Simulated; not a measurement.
# N2C3PH9, r2SCAN: a self-consistent calculation at fixed positions

Program: an electronic-structure code (development build), plane waves with its own PAW datasets. The system is an isolated atom, molecule or cluster in a periodic box.

## Input

Lengths are in Å, energies in eV and positions fractional. Keys for the starting density, mixing and convergence are left out.

```yaml
crystal:
  lattice:
    - [11.440151, 0.0, 0.0]
    - [0.0, 12.236957, 0.0]
    - [0.0, 0.0, 12.722955]
  atoms:
    - { symbol: "N", position: [0.42610398, 0.523413645, 0.368769166] }
    - { symbol: C, position: [0.481644163, 0.597540575, 0.448714113] }
    - { symbol: C, position: [0.603693755, 0.571755353, 0.45994245] }
    - { symbol: C, position: [0.42896328, 0.571100193, 0.56687584] }
    - { symbol: "N", position: [0.436564844, 0.463902742, 0.589416491] }
    - { symbol: P, position: [0.536609505, 0.422095449, 0.669487344] }
    - { symbol: H, position: [0.448971352, 0.441245382, 0.396897791] }
    - { symbol: H, position: [0.484679762, 0.547510845, 0.303424043] }
    - { symbol: H, position: [0.47422176, 0.684525285, 0.421388407] }
    - { symbol: H, position: [0.6353572, 0.486851513, 0.461632004] }
    - { symbol: H, position: [0.647037971, 0.612840313, 0.532276116] }
    - { symbol: H, position: [0.662552492, 0.607873461, 0.390203286] }
    - { symbol: H, position: [0.466149401, 0.626908815, 0.623521933] }
    - { symbol: H, position: [0.337447508, 0.591461179, 0.553658403] }
    - { symbol: H, position: [0.553558112, 0.315474715, 0.696575957] }
kpoints:
  mp_grid: { grid: [1, 1, 1], shift: [0.0, 0.0, 0.0] }
magnetization:
  spin_polarized: false
scf:
  occupations: { method: fermi_dirac }
  lower_state_search: "off"
hamiltonian:
  pseudopotentials: { kind: paw }
  xc: r2scan
basis:
  ecutwfc: 500
```

## Result

- Free energy: -2425.4016 eV per cell, -161.6934 eV per atom (its zero depends on the PAW datasets)
- Energy extrapolated to zero smearing: -2425.4015 eV per cell
- Valence electrons: 36
- k-points at the start of the run: 1
- Spin: not polarised

Electrons near each atom are the smooth valence density's integral over a sphere (radii in Å: N 1.02, C 1.06, P 1.39, H 0.66). The spheres may overlap, only waves up to 11 Å⁻¹ are summed, and the values aren't ionic charges.

| Atom | Electrons |
|---|---|
| N 1 | 5.26 |
| C 2 | 4.64 |
| C 3 | 4.60 |
| C 4 | 4.87 |
| N 5 | 5.32 |
| P 6 | 5.31 |
| H 7 | 0.83 |
| H 8 | 0.83 |
| H 9 | 0.85 |
| H 10 | 0.87 |
| H 11 | 0.80 |
| H 12 | 0.77 |
| H 13 | 0.91 |
| H 14 | 0.89 |
| H 15 | 0.80 |

Long-wave Fourier components of the smooth valence density, as its integral over the cell times exp(-iG·r), in electrons:

| h k l | d, Å | Re | Im |
|---|---|---|---|
| 0 0 1 | 12.723 | -27.3 | 1.81 |
| 0 1 0 | 12.237 | -30.5 | 5.31 |
| 1 0 0 | 11.440 | -30.5 | -1.88 |
| 0 1 1 | 8.820 | 27.4 | -6.84 |
| 0 1 -1 | 8.820 | 19.1 | -4.91 |
| 1 0 1 | 8.507 | 22.7 | -0.41 |
| 1 0 -1 | 8.507 | 23.0 | 3.34 |
| 1 1 0 | 8.357 | 26.1 | -1.94 |
| 1 -1 0 | 8.357 | 25.6 | 6.17 |
| 1 1 1 | 6.985 | -22.8 | 5.17 |
| 1 1 -1 | 6.985 | -15.6 | 1.04 |
| 1 -1 1 | 6.985 | -15.9 | -6.09 |
| 1 -1 -1 | 6.985 | -23.5 | -6.31 |
| 0 0 2 | 6.362 | 9.64 | -0.57 |

This state isn't known to be the ground state.
